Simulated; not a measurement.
# N2H8Nb2, r2SCAN: a self-consistent calculation at fixed positions

Program: an electronic-structure code (development build), plane waves with its own PAW datasets. The cell is a known structure type with other elements put in, at an estimated volume. It was generated, and needn't be a real material.

## Input

Lengths are in Å, energies in eV and positions fractional. Keys for the starting density, mixing and convergence are left out.

```yaml
crystal:
  lattice:
    - [4.572771, 0.0, 0.0]
    - [-2.286386, 3.960137, 0.0]
    - [0.0, 0.0, 7.378696]
  atoms:
    - { symbol: "N", position: [0.3333, 0.6667, 0.3735] }
    - { symbol: "N", position: [0.6666, 0.3333, 0.8735] }
    - { symbol: H, position: [0.3333, 0.6667, 0.2308] }
    - { symbol: H, position: [0.6666, 0.3333, 0.7308] }
    - { symbol: H, position: [0.4583, 0.5417, 0.4214] }
    - { symbol: H, position: [0.9166, 0.4583, 0.9214] }
    - { symbol: H, position: [0.4583, 0.9166, 0.4214] }
    - { symbol: H, position: [0.5417, 0.4583, 0.9214] }
    - { symbol: H, position: [0.0834, 0.5417, 0.4214] }
    - { symbol: H, position: [0.5417, 0.0834, 0.9214] }
    - { symbol: Nb, position: [0.3333, 0.6667, 0.0] }
    - { symbol: Nb, position: [0.6666, 0.3333, 0.5] }
kpoints:
  mp_grid: { grid: [5, 5, 3], shift: [0.0, 0.0, 0.5] }
magnetization:
  spin_polarized: false
scf:
  occupations: { method: gaussian, width: 0.2341 }
  lower_state_search: "off"
hamiltonian:
  pseudopotentials: { kind: paw }
  xc: r2scan
basis:
  ecutwfc: 500
```

## Result

- Free energy: -10005.0091 eV per cell, -833.7508 eV per atom (its zero depends on the PAW datasets)
- Energy extrapolated to zero smearing: -10004.8566 eV per cell
- Valence electrons: 44
- k-points at the start of the run: 24
- Spin: not polarised

Electrons near each atom are the smooth valence density's integral over a sphere (radii in Å: N 1.02, H 0.66, Nb 1.40). The spheres may overlap, only waves up to 11 Å⁻¹ are summed, and the values aren't ionic charges.

| Atom | Electrons |
|---|---|
| N 1 | 5.53 |
| N 2 | 5.53 |
| H 3 | 1.01 |
| H 4 | 1.01 |
| H 5 | 1.00 |
| H 6 | 1.00 |
| H 7 | 1.00 |
| H 8 | 1.00 |
| H 9 | 1.00 |
| H 10 | 1.00 |
| Nb 11 | 11.63 |
| Nb 12 | 11.63 |

Long-wave Fourier components of the smooth valence density, as its integral over the cell times exp(-iG·r), in electrons:

| h k l | d, Å | Re | Im |
|---|---|---|---|
| 0 1 0 | 3.960 | -14.8 | 0.00 |
| 1 -1 0 | 3.960 | -14.8 | 0.00 |
| 1 0 0 | 3.960 | -14.8 | 0.00 |
| 0 0 2 | 3.689 | 17.3 | 10.5 |
| 0 1 1 | 3.489 | 6.24 | 8.24 |
| 0 1 -1 | 3.489 | -6.24 | 8.24 |
| 1 -1 1 | 3.489 | 6.23 | 8.24 |
| 1 -1 -1 | 3.489 | -6.24 | 8.24 |
| 1 0 1 | 3.489 | -6.23 | -8.24 |
| 1 0 -1 | 3.489 | 6.24 | -8.24 |
| 0 1 2 | 2.699 | -6.15 | -3.95 |
| 0 1 -2 | 2.699 | -6.15 | 3.95 |
| 1 0 2 | 2.699 | -6.15 | -3.95 |
| 1 0 -2 | 2.699 | -6.15 | 3.95 |

This state isn't known to be the ground state.
